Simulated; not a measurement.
# Os2B4, a composed functional: a self-consistent calculation at fixed positions

Program: an electronic-structure code (development build), plane waves with its own PAW datasets. The cell is a crystal's, with a point defect. It was generated, and needn't be a real material.

## Input

Lengths are in Å, energies in eV and positions fractional. Keys for the starting density, mixing and convergence are left out.

```yaml
crystal:
  lattice:
    - [4.649525, -0.065575, 0.065494]
    - [-0.040207, 2.840576, 0.086487]
    - [0.057272, 0.123346, 4.06964]
  atoms:
    - { symbol: Os, position: [0.267166, 0.308583, 0.114199] }
    - { symbol: B, position: [0.777957, 0.789411, 0.869375] }
    - { symbol: B, position: [0.080827, 0.257375, 0.64141] }
    - { symbol: B, position: [0.426088, 0.234723, 0.627488] }
    - { symbol: Os, position: [0.560438, 0.750318, 0.385718] }
    - { symbol: B, position: [0.951817, 0.749356, 0.367689] }
kpoints:
  mp_grid: { grid: [4, 6, 5], shift: [0.5, 0.0, 0.0] }
magnetization:
  spin_polarized: false
scf:
  occupations: { method: fermi_dirac, width: 0.0278 }
  lower_state_search: "off"
hamiltonian:
  pseudopotentials: { kind: paw }
  xc: { exchange: { rpbe: 0.47, rpw86: 0.53 }, correlation: lyp }
basis:
  ecutwfc: 420
```

## Result

- Free energy: -23454.1297 eV per cell, -3909.0216 eV per atom (its zero depends on the PAW datasets)
- Energy extrapolated to zero smearing: -23454.1265 eV per cell
- Valence electrons: 44
- k-points at the start of the run: 60
- Spin: not polarised

Electrons near each atom are the smooth valence density's integral over a sphere (radii in Å: Os 1.40, B 1.15). The spheres may overlap, only waves up to 11 Å⁻¹ are summed, and the values aren't ionic charges.

| Atom | Electrons |
|---|---|
| Os 1 | 15.89 |
| B 2 | 2.68 |
| B 3 | 3.39 |
| B 4 | 4.53 |
| Os 5 | 16.73 |
| B 6 | 3.65 |

Long-wave Fourier components of the smooth valence density, as the integral over the cell of the density times exp(-iG·r), in electrons:

| h k l | d, Å | Re | Im |
|---|---|---|---|
| 1 0 0 | 4.647 | -10.6 | -7.04 |
| 0 0 1 | 4.063 | -2.73 | -12.3 |
| 1 0 1 | 3.104 | 1.77 | -2.56 |
| 1 0 -1 | 3.015 | 8.42 | -13.3 |
| 0 1 0 | 2.836 | -2.71 | 0.43 |
| 1 -1 0 | 2.453 | 11.7 | 7.57 |
| 0 1 1 | 2.395 | 0.17 | -7.05 |
| 1 1 0 | 2.389 | -10.9 | -2.00 |
| 2 0 0 | 2.323 | -0.63 | -2.34 |
| 0 1 -1 | 2.261 | -3.27 | -9.92 |
| 1 -1 -1 | 2.136 | -1.58 | 2.06 |
| 1 1 1 | 2.123 | -3.33 | 9.59 |
| 1 -1 1 | 2.066 | 6.07 | -6.34 |
| 2 0 1 | 2.043 | -9.43 | 4.10 |

This state isn't known to be the ground state.
